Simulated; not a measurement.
# Br2O4Tm2, a composed functional: a self-consistent calculation at fixed positions

Program: an electronic-structure code (development build), plane waves with its own PAW datasets. The cell is a known structure type with other elements put in, then strained and with its atoms displaced. It was generated, and needn't be a real material.

## Input

Lengths are in Å, energies in eV and positions fractional. Keys for the starting density, mixing and convergence are left out.

```yaml
crystal:
  lattice:
    - [4.17748, 0.023519, -0.04893]
    - [2.030888, -10.10013, 0.123889]
    - [0.047428, 0.05846, -4.011901]
  atoms:
    - { symbol: Br, position: [0.200206, 0.626808, 0.732502] }
    - { symbol: Br, position: [0.827239, 0.368365, 0.255142] }
    - { symbol: O, position: [0.035568, 0.931423, 0.759921] }
    - { symbol: O, position: [0.961248, 0.069203, 0.250923] }
    - { symbol: Tm, position: [0.910915, 0.161845, 0.7444] }
    - { symbol: Tm, position: [0.066571, 0.852962, 0.257038] }
    - { symbol: O, position: [0.431659, 0.155435, 0.737836] }
    - { symbol: O, position: [0.585643, 0.832166, 0.247166] }
kpoints:
  mp_grid: { grid: [5, 2, 5], shift: [0.5, 0.5, 0.0] }
magnetization:
  spin_polarized: false
scf:
  occupations: { method: methfessel_paxton, width: 0.0117 }
  lower_state_search: standard
hamiltonian:
  pseudopotentials: { kind: paw }
  xc: { exchange: r2scan, correlation: pbesol }
basis:
  ecutwfc: 500
```

## Result

- Free energy: -33745.5171 eV per cell, -4218.1896 eV per atom (its zero depends on the PAW datasets)
- Energy extrapolated to zero smearing: -33745.5170 eV per cell
- Valence electrons: 84
- k-points at the start of the run: 25
- Spin: not polarised

Electrons near each atom are the smooth valence density's integral over a sphere (radii in Å: Br 1.40, O 0.95, Tm 1.40). The spheres may overlap, only waves up to 11 Å⁻¹ are summed, and the values aren't ionic charges.

| Atom | Electrons |
|---|---|
| Br 1 | 5.94 |
| Br 2 | 5.98 |
| O 3 | 5.58 |
| O 4 | 5.59 |
| Tm 5 | 21.03 |
| Tm 6 | 21.07 |
| O 7 | 5.56 |
| O 8 | 5.55 |

Long-wave Fourier components of the smooth valence density, as its integral over the cell times exp(-iG·r), in electrons:

| h k l | d, Å | Re | Im |
|---|---|---|---|
| 0 1 0 | 10.108 | 32.7 | -1.06 |
| 0 2 0 | 5.054 | -12.2 | 0.85 |
| 1 0 0 | 4.099 | 35.9 | 2.58 |
| 1 1 0 | 4.081 | 36.5 | 0.74 |
| 0 0 1 | 4.010 | -2.03 | -0.06 |
| 0 1 -1 | 3.765 | -27.5 | 1.30 |
| 0 1 1 | 3.691 | 26.7 | -0.83 |
| 1 -1 0 | 3.567 | 3.91 | 1.32 |
| 1 2 0 | 3.533 | 4.83 | 0.31 |
| 0 3 0 | 3.369 | -33.5 | 3.62 |
| 0 2 -1 | 3.187 | -36.6 | 2.65 |
| 0 2 1 | 3.098 | 37.3 | -1.23 |
| 1 -2 0 | 2.921 | -7.18 | -5.27 |
| 1 0 1 | 2.908 | -4.18 | -1.33 |

This state isn't known to be the ground state.
